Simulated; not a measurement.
# Te4V2C4, r2SCAN: a self-consistent calculation at fixed positions

Program: an electronic-structure code (development build), plane waves with its own PAW datasets. The cell is a known structure type with other elements put in, at an estimated volume. It was generated, and needn't be a real material.

## Input

Lengths are in Å, energies in eV and positions fractional. Keys for the starting density, mixing and convergence are left out.

```yaml
crystal:
  lattice:
    - [3.530764, 0.0, 0.0]
    - [1.765382, -5.74275, 0.0]
    - [0.0, 0.0, -8.658661]
  atoms:
    - { symbol: Te, position: [0.142, 0.716, 0.931] }
    - { symbol: Te, position: [0.858, 0.284, 0.431] }
    - { symbol: Te, position: [0.858, 0.284, 0.069] }
    - { symbol: Te, position: [0.142, 0.716, 0.569] }
    - { symbol: V, position: [0.406, 0.188, 0.75] }
    - { symbol: V, position: [0.594, 0.812, 0.25] }
    - { symbol: C, position: [0.755, 0.49, 0.75] }
    - { symbol: C, position: [0.245, 0.51, 0.25] }
    - { symbol: C, position: [0.5, 0.0, 0.0] }
    - { symbol: C, position: [0.5, 0.0, 0.5] }
kpoints:
  mp_grid: { grid: [5, 3, 2], shift: [0.5, 0.0, 0.5] }
magnetization:
  spin_polarized: false
scf:
  occupations: { method: methfessel_paxton, width: 0.0921 }
  lower_state_search: "off"
hamiltonian:
  pseudopotentials: { kind: paw }
  xc: r2scan
basis:
  ecutwfc: 500
```

## Result

- Free energy: -34802.0535 eV per cell, -3480.2053 eV per atom (its zero depends on the PAW datasets)
- Energy extrapolated to zero smearing: -34802.0507 eV per cell
- Valence electrons: 106
- k-points at the start of the run: 8
- Spin: not polarised

Electrons near each atom are the smooth valence density's integral over a sphere (radii in Å: Te 1.40, V 1.40, C 1.06). The spheres may overlap, only waves up to 11 Å⁻¹ are summed, and the values aren't ionic charges.

| Atom | Electrons |
|---|---|
| Te 1 | 13.96 |
| Te 2 | 13.96 |
| Te 3 | 13.96 |
| Te 4 | 13.96 |
| V 5 | 11.67 |
| V 6 | 11.67 |
| C 7 | 3.31 |
| C 8 | 3.31 |
| C 9 | 3.48 |
| C 10 | 3.48 |

Long-wave Fourier components of the smooth valence density, as its integral over the cell times exp(-iG·r), in electrons:

| h k l | d, Å | Re | Im |
|---|---|---|---|
| 0 1 0 | 5.743 | -2.95 | 0.00 |
| 0 1 1 | 4.786 | -0.64 | 0.00 |
| 0 1 -1 | 4.786 | 0.64 | 0.00 |
| 0 0 2 | 4.329 | 10.6 | 0.00 |
| 0 1 2 | 3.457 | -1.94 | 0.00 |
| 0 1 -2 | 3.457 | -1.94 | 0.00 |
| 1 0 0 | 3.375 | 5.81 | 0.00 |
| 1 1 0 | 3.375 | 5.81 | 0.00 |
| 1 0 1 | 3.144 | 17.3 | 0.00 |
| 1 0 -1 | 3.144 | -17.3 | 0.00 |
| 1 1 1 | 3.144 | -17.3 | 0.00 |
| 1 1 -1 | 3.144 | 17.3 | 0.00 |
| 0 2 0 | 2.871 | -35.3 | 0.00 |
| 0 2 1 | 2.725 | 16.1 | 0.00 |

This state isn't known to be the ground state.
